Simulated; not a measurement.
# PtFeO2, a composed functional: a self-consistent calculation at fixed positions

Program: an electronic-structure code (development build), plane waves with its own PAW datasets. The cell is a known structure type with other elements put in, at an estimated volume. It was generated, and needn't be a real material.

## Input

Lengths are in Å, energies in eV and positions fractional. Keys for the starting density, mixing and convergence are left out.

```yaml
crystal:
  lattice:
    - [0.782778, -2.980581, 0.0]
    - [0.0, 1.593077, -2.637944]
    - [5.283216, 2.980581, 0.0]
  atoms:
    - { symbol: Pt, position: [0.0, 0.0, 0.0] }
    - { symbol: Fe, position: [0.5, 0.5, 0.5] }
    - { symbol: O, position: [0.1111, 0.8889, 0.3333] }
    - { symbol: O, position: [0.8889, 0.1111, 0.6667] }
kpoints:
  mp_grid: { grid: [5, 5, 2], shift: [0, 0, 0] }
magnetization:
  spin_polarized: false
scf:
  occupations: { method: fermi_dirac }
hamiltonian:
  pseudopotentials: { kind: paw }
  xc:
    exchange: pbe
    correlation: pbe
    exx: [{ coeff: 0.246, omega: 1.17 }, { coeff: 0.135 }]
basis:
  ecutwfc: 420
```

## Result

The hybrid ran on the mesh above. Its free energy and density were then corrected to a 7×7×3 mesh, by adding the change that a PBE run showed between the two meshes.

- Free energy: -18134.2205 eV per cell, -4533.5551 eV per atom (its zero depends on the PAW datasets)
- Valence electrons: 46
- k-points at the start of the run: 18
- Spin: not polarised

Electrons near each atom are the smooth valence density's integral over a sphere (radii in Å: Pt 1.40, Fe 1.40, O 0.95). The spheres may overlap, only waves up to 11 Å⁻¹ are summed, and the values aren't ionic charges.

| Atom | Electrons |
|---|---|
| Pt 1 | 17.06 |
| Fe 2 | 16.03 |
| O 3 | 5.76 |
| O 4 | 5.76 |

Long-wave Fourier components of the smooth valence density, as its integral over the cell times exp(-iG·r), in electrons:

| h k l | d, Å | Re | Im |
|---|---|---|---|
| 0 0 1 | 5.799 | -4.43 | 0.00 |
| 0 0 2 | 2.900 | 17.3 | 0.00 |
| 0 1 0 | 2.638 | 5.14 | 0.00 |
| 1 -1 -1 | 2.638 | 5.13 | 0.00 |
| 1 0 0 | 2.638 | 5.14 | 0.00 |
| 0 1 1 | 2.551 | 20.7 | 0.00 |
| 1 0 -1 | 2.551 | 20.7 | 0.00 |
| 1 -1 0 | 2.551 | 20.6 | 0.00 |
| 0 1 -1 | 2.275 | 10.7 | 0.00 |
| 1 0 1 | 2.275 | 10.7 | 0.00 |
| 1 -1 -2 | 2.275 | 10.7 | 0.00 |
| 0 1 2 | 2.118 | -7.83 | 0.00 |
| 1 0 -2 | 2.118 | -7.83 | 0.00 |
| 1 -1 1 | 2.118 | -7.84 | 0.00 |

This state isn't known to be the ground state.
